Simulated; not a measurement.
# ZrBr, PBE: a self-consistent calculation at fixed positions

Program: an electronic-structure code (development build), plane waves with its own PAW datasets. The cell is a known structure type with other elements put in, then strained and with its atoms displaced. It was generated, and needn't be a real material.

## Input

Lengths are in Å, energies in eV and positions fractional. Keys for the starting density, mixing and convergence are left out.

```yaml
crystal:
  lattice:
    - [0.040223, 2.917004, 2.855546]
    - [2.90989, 0.017994, 2.877775]
    - [2.92008, 2.949423, 0.007804]
  atoms:
    - { symbol: Zr, position: [0.012847, 0.987767, 0.008754] }
    - { symbol: Br, position: [0.461591, 0.515092, 0.511459] }
kpoints:
  mp_grid: { grid: [5, 5, 5], shift: [0.0, 0.0, 0.5] }
magnetization:
  spin_polarized: false
scf:
  occupations: { method: fermi_dirac, width: 0.0919 }
  lower_state_search: "off"
hamiltonian:
  pseudopotentials: { kind: paw }
  xc: pbe
basis:
  ecutwfc: 420
```

## Result

- Free energy: -6966.7245 eV per cell, -3483.3622 eV per atom (its zero depends on the PAW datasets)
- Energy extrapolated to zero smearing: -6966.6824 eV per cell
- Valence electrons: 19
- k-points at the start of the run: 63
- Spin: not polarised

Electrons near each atom are the smooth valence density's integral over a sphere (radii in Å: Zr 1.40, Br 1.40). The spheres may overlap, only waves up to 11 Å⁻¹ are summed, and the values aren't ionic charges.

| Atom | Electrons |
|---|---|
| Zr 1 | 9.97 |
| Br 2 | 6.22 |

Long-wave Fourier components of the smooth valence density, as its integral over the cell times exp(-iG·r), in electrons:

| h k l | d, Å | Re | Im |
|---|---|---|---|
| 1 1 1 | 3.366 | 3.31 | -0.67 |
| 0 0 1 | 3.354 | 3.29 | -0.12 |
| 0 1 0 | 3.339 | 3.29 | 0.85 |
| 1 0 0 | 3.305 | 3.35 | -1.37 |
| 1 0 1 | 2.924 | 8.24 | -0.35 |
| 0 1 1 | 2.894 | 8.17 | -0.29 |
| 1 1 0 | 2.863 | 8.05 | 0.34 |
| 1 1 2 | 2.075 | 4.38 | -0.39 |
| 0 1 -1 | 2.051 | 4.24 | 0.42 |
| 1 2 1 | 2.046 | 4.25 | 0.04 |
| 2 1 1 | 2.040 | 4.14 | -0.19 |
| 1 -1 0 | 2.039 | 4.12 | -0.23 |
| 1 0 -1 | 2.025 | 4.08 | 0.18 |
| 1 0 2 | 1.767 | 2.08 | -0.43 |

This state isn't known to be the ground state.
